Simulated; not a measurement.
# Al9Sr5, a composed functional: a self-consistent calculation at fixed positions

Program: an electronic-structure code (development build), plane waves with its own PAW datasets. The cell is a slab in vacuum. It was generated, and needn't be a real material.

## Input

Lengths are in Å, energies in eV and positions fractional. Keys for the starting density, mixing and convergence are left out.

```yaml
crystal:
  lattice:
    - [5.845201, 0.0, 0.0]
    - [0.001936, -13.618336, 0.0]
    - [0.0, 0.0, 16.206075]
  atoms:
    - { symbol: Al, position: [0.203247, 0.649136, 0.030843] }
    - { symbol: Al, position: [0.618284, 0.412978, 0.027981] }
    - { symbol: Al, position: [0.66252, 0.113125, 0.186702] }
    - { symbol: Al, position: [0.874561, 0.816173, 0.027178] }
    - { symbol: Al, position: [0.501932, 0.83196, 0.047015] }
    - { symbol: Al, position: [0.646544, 0.903566, 0.159421] }
    - { symbol: Al, position: [0.917971, 0.227228, 0.047391] }
    - { symbol: Al, position: [0.671666, 0.337559, 0.206744] }
    - { symbol: Al, position: [0.414953, 0.240568, 0.066812] }
    - { symbol: Sr, position: [0.194778, 0.23229, 0.266783] }
    - { symbol: Sr, position: [0.17741, 0.021677, 0.108013] }
    - { symbol: Sr, position: [0.69057, 0.629496, 0.15999] }
    - { symbol: Sr, position: [0.179593, 0.456427, 0.141778] }
    - { symbol: Sr, position: [0.168911, 0.787408, 0.196253] }
kpoints:
  mp_grid: { grid: [3, 2, 1], shift: [0.0, 0.0, 0.0] }
magnetization:
  spin_polarized: false
scf:
  occupations: { method: methfessel_paxton, width: 0.1287 }
  lower_state_search: "off"
hamiltonian:
  pseudopotentials: { kind: paw }
  xc: { exchange: slater, correlation: pbe }
basis:
  ecutwfc: 420
```

## Result

- Free energy: -21492.9840 eV per cell, -1535.2131 eV per atom (its zero depends on the PAW datasets)
- Energy extrapolated to zero smearing: -21492.9795 eV per cell
- Valence electrons: 77
- k-points at the start of the run: 4
- Spin: not polarised

Electrons near each atom are the smooth valence density's integral over a sphere (radii in Å: Al 1.40, Sr 1.40). The spheres may overlap, only waves up to 11 Å⁻¹ are summed, and the values aren't ionic charges.

| Atom | Electrons |
|---|---|
| Al 1 | 1.69 |
| Al 2 | 1.71 |
| Al 3 | 1.76 |
| Al 4 | 2.00 |
| Al 5 | 2.25 |
| Al 6 | 2.07 |
| Al 7 | 1.69 |
| Al 8 | 1.76 |
| Al 9 | 1.83 |
| Sr 10 | 7.98 |
| Sr 11 | 8.04 |
| Sr 12 | 8.00 |
| Sr 13 | 8.04 |
| Sr 14 | 8.07 |

Long-wave Fourier components of the smooth valence density, as its integral over the cell times exp(-iG·r), in electrons:

| h k l | d, Å | Re | Im |
|---|---|---|---|
| 0 0 1 | 16.206 | 41.0 | -52.4 |
| 0 1 0 | 13.618 | -1.04 | 0.53 |
| 0 1 1 | 10.426 | -1.45 | 5.90 |
| 0 1 -1 | 10.426 | 0.20 | 3.85 |
| 0 0 2 | 8.103 | -11.4 | -41.1 |
| 0 1 2 | 6.964 | 8.69 | 4.09 |
| 0 1 -2 | 6.964 | -5.76 | 1.07 |
| 0 2 0 | 6.809 | -7.21 | 0.37 |
| 0 2 1 | 6.278 | 1.64 | 7.64 |
| 0 2 -1 | 6.278 | 3.61 | -5.38 |
| 1 0 0 | 5.845 | 5.34 | -14.5 |
| 1 0 1 | 5.498 | -10.7 | -9.31 |
| 1 0 -1 | 5.498 | 13.9 | 0.11 |
| 0 0 3 | 5.402 | -19.3 | -5.91 |

This state isn't known to be the ground state.
